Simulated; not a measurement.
# ICl2O2H4, r2SCAN0: a self-consistent calculation at fixed positions

Program: an electronic-structure code (development build), plane waves with its own PAW datasets. The cell is a known structure type with other elements put in, at an estimated volume. It was generated, and needn't be a real material.

## Input

Lengths are in Å, energies in eV and positions fractional. Keys for the starting density, mixing and convergence are left out.

```yaml
crystal:
  lattice:
    - [3.992231, 4.619512, 0.0]
    - [3.992231, -4.619512, 0.0]
    - [0.614076, 0.0, -3.894729]
  atoms:
    - { symbol: I, position: [0.0, 0.0, 0.0] }
    - { symbol: Cl, position: [0.2441, 0.2441, 0.4297] }
    - { symbol: Cl, position: [0.7559, 0.7559, 0.5703] }
    - { symbol: O, position: [0.2363, 0.7637, 0.0] }
    - { symbol: O, position: [0.7637, 0.2363, 0.0] }
    - { symbol: H, position: [0.390414, 0.770499, 0.852232] }
    - { symbol: H, position: [0.229501, 0.609586, 0.147768] }
    - { symbol: H, position: [0.609586, 0.229501, 0.147768] }
    - { symbol: H, position: [0.770499, 0.390414, 0.852232] }
kpoints:
  mp_grid: { grid: [2, 2, 3], shift: [0, 0, 0] }
magnetization:
  spin_polarized: false
scf:
  occupations: { method: fermi_dirac }
hamiltonian:
  pseudopotentials: { kind: paw }
  xc: r2scan0
basis:
  ecutwfc: 500
```

## Result

The hybrid ran on the mesh above. Its free energy and density were then corrected to a 3×3×5 mesh, by adding the change that an r2SCAN run showed between the two meshes.

- Free energy: -10891.4867 eV per cell, -1210.1652 eV per atom (its zero depends on the PAW datasets)
- Valence electrons: 47
- k-points at the start of the run: 6
- Spin: not polarised

Electrons near each atom are the smooth valence density's integral over a sphere (radii in Å: I 1.40, Cl 1.28, O 0.95, H 0.66). The spheres may overlap, only waves up to 11 Å⁻¹ are summed, and the values aren't ionic charges.

| Atom | Electrons |
|---|---|
| I 1 | 14.95 |
| Cl 2 | 6.23 |
| Cl 3 | 6.23 |
| O 4 | 5.91 |
| O 5 | 5.91 |
| H 6 | 0.83 |
| H 7 | 0.83 |
| H 8 | 0.83 |
| H 9 | 0.83 |

Long-wave Fourier components of the smooth valence density, as its integral over the cell times exp(-iG·r), in electrons:

| h k l | d, Å | Re | Im |
|---|---|---|---|
| 0 1 0 | 5.999 | 14.8 | 0.00 |
| 1 0 0 | 5.999 | 14.8 | 0.00 |
| 1 -1 0 | 4.620 | 11.4 | 0.00 |
| 1 1 0 | 3.943 | 14.0 | 0.00 |
| 0 0 1 | 3.895 | 14.9 | 0.00 |
| 0 1 1 | 3.459 | 7.27 | 0.00 |
| 1 0 1 | 3.459 | 7.27 | 0.00 |
| 0 1 -1 | 3.103 | 13.7 | 0.00 |
| 1 0 -1 | 3.103 | 13.7 | 0.00 |
| 1 1 1 | 3.016 | 26.8 | 0.00 |
| 0 2 0 | 2.999 | -6.60 | 0.00 |
| 2 0 0 | 2.999 | -6.60 | 0.00 |
| 1 -1 1 | 2.978 | -5.99 | 0.00 |
| 1 -1 -1 | 2.978 | -5.99 | 0.00 |

This state isn't known to be the ground state.
